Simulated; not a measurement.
# SnI4, a composed functional: a self-consistent calculation at fixed positions

Program: an electronic-structure code (development build), plane waves with its own PAW datasets. The cell is disordered. It was generated, and needn't be a real material.

## Input

Lengths are in Å, energies in eV and positions fractional. Keys for the starting density, mixing and convergence are left out.

```yaml
crystal:
  lattice:
    - [6.206716, -1.587699, -0.176652]
    - [0.522099, 5.275757, -0.202434]
    - [-0.621092, 0.65093, 7.652468]
  atoms:
    - { symbol: Sn, position: [0.447079, 0.296688, 0.111327] }
    - { symbol: I, position: [0.787347, 0.214583, 0.785939] }
    - { symbol: I, position: [0.065957, 0.207753, 0.422703] }
    - { symbol: I, position: [0.312949, 0.726896, 0.720869] }
    - { symbol: I, position: [0.997512, 0.72598, 0.093192] }
kpoints:
  mp_grid: { grid: [3, 4, 3], shift: [0.5, 0.5, 0.5] }
magnetization:
  spin_polarized: false
scf:
  occupations: { method: gaussian, width: 0.0666 }
  lower_state_search: "off"
hamiltonian:
  pseudopotentials: { kind: paw }
  xc: { exchange: { slater: 0.19, rpw86: 0.81 }, correlation: lda }
basis:
  ecutwfc: 420
```

## Result

- Free energy: -36382.4034 eV per cell, -7276.4807 eV per atom (its zero depends on the PAW datasets)
- Energy extrapolated to zero smearing: -36382.3937 eV per cell
- Valence electrons: 82
- k-points at the start of the run: 18
- Spin: not polarised

Electrons near each atom are the smooth valence density's integral over a sphere (radii in Å: Sn 1.40, I 1.40). The spheres may overlap, only waves up to 11 Å⁻¹ are summed, and the values aren't ionic charges.

| Atom | Electrons |
|---|---|
| Sn 1 | 11.79 |
| I 2 | 14.95 |
| I 3 | 14.95 |
| I 4 | 14.94 |
| I 5 | 14.95 |

Long-wave Fourier components of the smooth valence density, as its integral over the cell times exp(-iG·r), in electrons:

| h k l | d, Å | Re | Im |
|---|---|---|---|
| 0 0 1 | 7.642 | 9.29 | 6.66 |
| 1 0 0 | 6.289 | 15.0 | -8.84 |
| 0 1 0 | 5.244 | -0.60 | -10.1 |
| 1 0 -1 | 5.176 | -0.47 | 17.0 |
| 1 0 1 | 4.589 | -10.8 | -1.37 |
| 0 1 1 | 4.364 | -11.3 | 11.4 |
| 1 -1 0 | 4.354 | -10.3 | 1.31 |
| 0 1 -1 | 4.285 | -0.49 | 6.67 |
| 1 -1 -1 | 3.958 | 14.3 | 2.92 |
| 0 0 2 | 3.821 | -8.96 | -9.50 |
| 1 1 0 | 3.766 | 19.5 | 6.35 |
| 1 -1 1 | 3.629 | -22.1 | -49.3 |
| 1 1 -1 | 3.460 | -9.29 | 2.59 |
| 1 0 -2 | 3.458 | 17.8 | -12.3 |

This state isn't known to be the ground state.
